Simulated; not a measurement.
# TlV2I4, PBE +U: a self-consistent calculation at fixed positions

Program: an electronic-structure code (development build), plane waves with its own PAW datasets. The cell is a known structure type with other elements put in, at an estimated volume. It was generated, and needn't be a real material.

## Input

Lengths are in Å, energies in eV and positions fractional. Keys for the starting density, mixing and convergence are left out.

```yaml
crystal:
  lattice:
    - [6.275524, 0.0, 0.0]
    - [0.0, 6.275524, 0.0]
    - [0.0, 0.0, 6.275524]
  atoms:
    - { symbol: Tl, position: [0.0, 0.0, 0.0] }
    - { symbol: V, position: [0.0, 0.5, 0.5] }
    - { symbol: V, position: [0.5, 0.0, 0.5] }
    - { symbol: I, position: [0.27, 0.27, 0.225] }
    - { symbol: I, position: [0.27, 0.73, 0.775] }
    - { symbol: I, position: [0.73, 0.73, 0.225] }
    - { symbol: I, position: [0.73, 0.27, 0.775] }
kpoints:
  mp_grid: { grid: [3, 3, 3], shift: [0.5, 0.5, 0.5] }
magnetization:
  spin_polarized: false
scf:
  occupations: { method: cold, width: 0.2462 }
  lower_state_search: "off"
hamiltonian:
  pseudopotentials: { kind: paw }
  xc: pbe
  hubbard:
    projectors: all-electron-ortho-atomic
    sites: [{ species: V, l: d, u_eff: 3.96 }]
basis:
  ecutwfc: 420
```

## Result

- Free energy: -47312.0579 eV per cell, -6758.8654 eV per atom (its zero depends on the PAW datasets)
- Energy extrapolated to zero smearing: -47312.0586 eV per cell
- Valence electrons: 107
- k-points at the start of the run: 6
- Spin: not polarised

Electrons near each atom are the smooth valence density's integral over a sphere (radii in Å: Tl 1.40, V 1.40, I 1.40). The spheres may overlap, only waves up to 11 Å⁻¹ are summed, and the values aren't ionic charges.

| Atom | Electrons |
|---|---|
| Tl 1 | 11.48 |
| V 2 | 11.83 |
| V 3 | 11.83 |
| I 4 | 15.18 |
| I 5 | 15.18 |
| I 6 | 15.18 |
| I 7 | 15.18 |

Eigenvalues of the Hubbard occupation matrices (for one spin):

- V 2 3d: 0.04 0.05 0.06 0.87 0.96
- V 3 3d: 0.04 0.05 0.06 0.87 0.96

Long-wave Fourier components of the smooth valence density, as its integral over the cell times exp(-iG·r), in electrons:

| h k l | d, Å | Re | Im |
|---|---|---|---|
| 0 0 1 | 6.276 | -2.77 | 0.00 |
| 0 1 0 | 6.276 | 3.50 | 0.00 |
| 1 0 0 | 6.276 | 3.50 | 0.00 |
| 0 1 1 | 4.438 | 8.38 | 0.00 |
| 0 1 -1 | 4.438 | 8.38 | 0.00 |
| 1 0 1 | 4.438 | 8.38 | 0.00 |
| 1 0 -1 | 4.438 | 8.38 | 0.00 |
| 1 1 0 | 4.438 | -10.3 | 0.00 |
| 1 -1 0 | 4.438 | -10.3 | 0.00 |
| 1 1 1 | 3.623 | 27.1 | 45.6 |
| 1 1 -1 | 3.623 | 27.1 | -45.6 |
| 1 -1 1 | 3.623 | 27.1 | -45.6 |
| 1 -1 -1 | 3.623 | 27.1 | 45.6 |
| 0 0 2 | 3.138 | -15.2 | 0.00 |

This state isn't known to be the ground state.
